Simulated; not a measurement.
# Gd3Ag3Ge3, PBE: a self-consistent calculation at fixed positions

Program: an electronic-structure code (development build), plane waves with its own PAW datasets. The cell matches entry 1509361 of the Crystallography Open Database, at 1.022 times its volume per atom.

## Input

Lengths are in Å, energies in eV and positions fractional. Keys for the starting density, mixing and convergence are left out.

```yaml
crystal:
  lattice:
    - [7.21691, 0.0, 0.0]
    - [-3.608455, 6.250029, 0.0]
    - [0.0, 0.0, 4.264537]
  atoms:
    - { symbol: Gd, position: [0.41674, 0.0, 0.0] }
    - { symbol: Gd, position: [0.58326, 0.58326, 0.0] }
    - { symbol: Gd, position: [0.0, 0.41674, 0.0] }
    - { symbol: Ag, position: [0.75131, 0.0, 0.5] }
    - { symbol: Ag, position: [0.24869, 0.24869, 0.5] }
    - { symbol: Ag, position: [0.0, 0.75131, 0.5] }
    - { symbol: Ge, position: [0.6667, 0.3333, 0.5] }
    - { symbol: Ge, position: [0.3333, 0.6667, 0.5] }
    - { symbol: Ge, position: [0.0, 0.0, 0.0] }
kpoints:
  mp_grid: { grid: [3, 3, 4], shift: [0.0, 0.0, 0.5] }
magnetization:
  spin_polarized: false
scf:
  occupations: { method: fermi_dirac }
  lower_state_search: "off"
hamiltonian:
  pseudopotentials: { kind: paw }
  xc: pbe
basis:
  ecutwfc: 420
```

## Result

- Free energy: -63637.6949 eV per cell, -7070.8550 eV per atom (its zero depends on the PAW datasets)
- Energy extrapolated to zero smearing: -63636.4051 eV per cell
- Valence electrons: 153
- k-points at the start of the run: 8
- Spin: not polarised

Electrons near each atom are the smooth valence density's integral over a sphere (radii in Å: Gd 1.40, Ag 1.40, Ge 1.40). The spheres may overlap, only waves up to 11 Å⁻¹ are summed, and the values aren't ionic charges.

| Atom | Electrons |
|---|---|
| Gd 1 | 15.85 |
| Gd 2 | 15.85 |
| Gd 3 | 15.85 |
| Ag 4 | 18.07 |
| Ag 5 | 18.07 |
| Ag 6 | 18.07 |
| Ge 7 | 13.09 |
| Ge 8 | 13.09 |
| Ge 9 | 12.99 |

Long-wave Fourier components of the smooth valence density, as its integral over the cell times exp(-iG·r), in electrons:

| h k l | d, Å | Re | Im |
|---|---|---|---|
| 0 1 0 | 6.250 | 6.03 | 0.00 |
| 1 0 0 | 6.250 | 6.03 | 0.00 |
| 1 -1 0 | 6.250 | 6.02 | 0.00 |
| 0 0 1 | 4.264 | -17.4 | 0.00 |
| 1 1 0 | 3.608 | 3.30 | 5.59 |
| 1 -2 0 | 3.608 | 3.30 | 5.59 |
| 2 -1 0 | 3.608 | 3.30 | -5.59 |
| 0 1 1 | 3.523 | -1.81 | 0.00 |
| 0 1 -1 | 3.523 | -1.81 | 0.00 |
| 1 0 1 | 3.523 | -1.81 | 0.00 |
| 1 0 -1 | 3.523 | -1.81 | 0.00 |
| 1 -1 1 | 3.523 | -1.80 | 0.00 |
| 1 -1 -1 | 3.523 | -1.80 | 0.00 |
| 0 2 0 | 3.125 | 8.65 | 0.00 |

This state isn't known to be the ground state.
